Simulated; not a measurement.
# Ga2Ca2N2, a composed functional: a self-consistent calculation at fixed positions

Program: an electronic-structure code (development build), plane waves with its own PAW datasets. The cell is strained, with displaced atoms. It was generated, and needn't be a real material.

## Input

Lengths are in Å, energies in eV and positions fractional. Keys for the starting density, mixing and convergence are left out.

```yaml
crystal:
  lattice:
    - [3.560087, -0.063179, 0.050919]
    - [-0.063179, 3.554377, -0.048778]
    - [0.107799, -0.103268, 7.758631]
  atoms:
    - { symbol: Ga, position: [0.002177, 0.484665, 0.080709] }
    - { symbol: Ga, position: [0.513587, 0.006221, 0.911197] }
    - { symbol: Ca, position: [0.003846, 0.522734, 0.656925] }
    - { symbol: Ca, position: [0.51074, 0.985945, 0.350044] }
    - { symbol: "N", position: [0.000674, 0.469421, 0.32779] }
    - { symbol: "N", position: [0.486904, 0.982902, 0.659423] }
kpoints:
  mp_grid: { grid: [3, 3, 1], shift: [0, 0, 0] }
magnetization:
  spin_polarized: false
scf:
  occupations: { method: fermi_dirac }
hamiltonian:
  pseudopotentials: { kind: paw }
  xc:
    exchange: hjs_pbesol
    correlation: pbesol
    exx: { coeff: 0.267, omega: 0.223 }
basis:
  ecutwfc: 420
```

## Result

The hybrid ran on the mesh above. Its free energy and density were then corrected to a 5×5×3 mesh, by adding the change that a PBEsol run showed between the two meshes.

- Free energy: -11879.5361 eV per cell, -1979.9227 eV per atom (its zero depends on the PAW datasets)
- Valence electrons: 56
- k-points at the start of the run: 5
- Spin: not polarised

Electrons near each atom are the smooth valence density's integral over a sphere (radii in Å: Ga 1.40, Ca 1.40, N 1.02). The spheres may overlap, only waves up to 11 Å⁻¹ are summed, and the values aren't ionic charges.

| Atom | Electrons |
|---|---|
| Ga 1 | 12.14 |
| Ga 2 | 12.10 |
| Ca 3 | 8.60 |
| Ca 4 | 8.60 |
| N 5 | 4.78 |
| N 6 | 4.79 |

Long-wave Fourier components of the smooth valence density, as its integral over the cell times exp(-iG·r), in electrons:

| h k l | d, Å | Re | Im |
|---|---|---|---|
| 0 0 1 | 7.754 | 5.81 | 0.55 |
| 0 0 2 | 3.877 | 1.08 | 0.39 |
| 1 0 0 | 3.557 | 0.06 | 0.64 |
| 0 1 0 | 3.552 | 0.14 | -0.20 |
| 1 0 1 | 3.268 | 0.96 | -5.56 |
| 0 1 -1 | 3.262 | 0.78 | -7.89 |
| 1 0 -1 | 3.200 | 0.53 | 6.66 |
| 0 1 1 | 3.197 | -2.22 | 4.29 |
| 1 0 2 | 2.658 | -1.50 | -18.4 |
| 0 1 -2 | 2.654 | -0.55 | -19.5 |
| 1 0 -2 | 2.586 | 1.28 | 18.7 |
| 0 1 2 | 2.585 | 0.68 | 17.6 |
| 0 0 3 | 2.585 | 15.5 | 0.12 |
| 1 -1 0 | 2.559 | -32.0 | 2.13 |

This state isn't known to be the ground state.
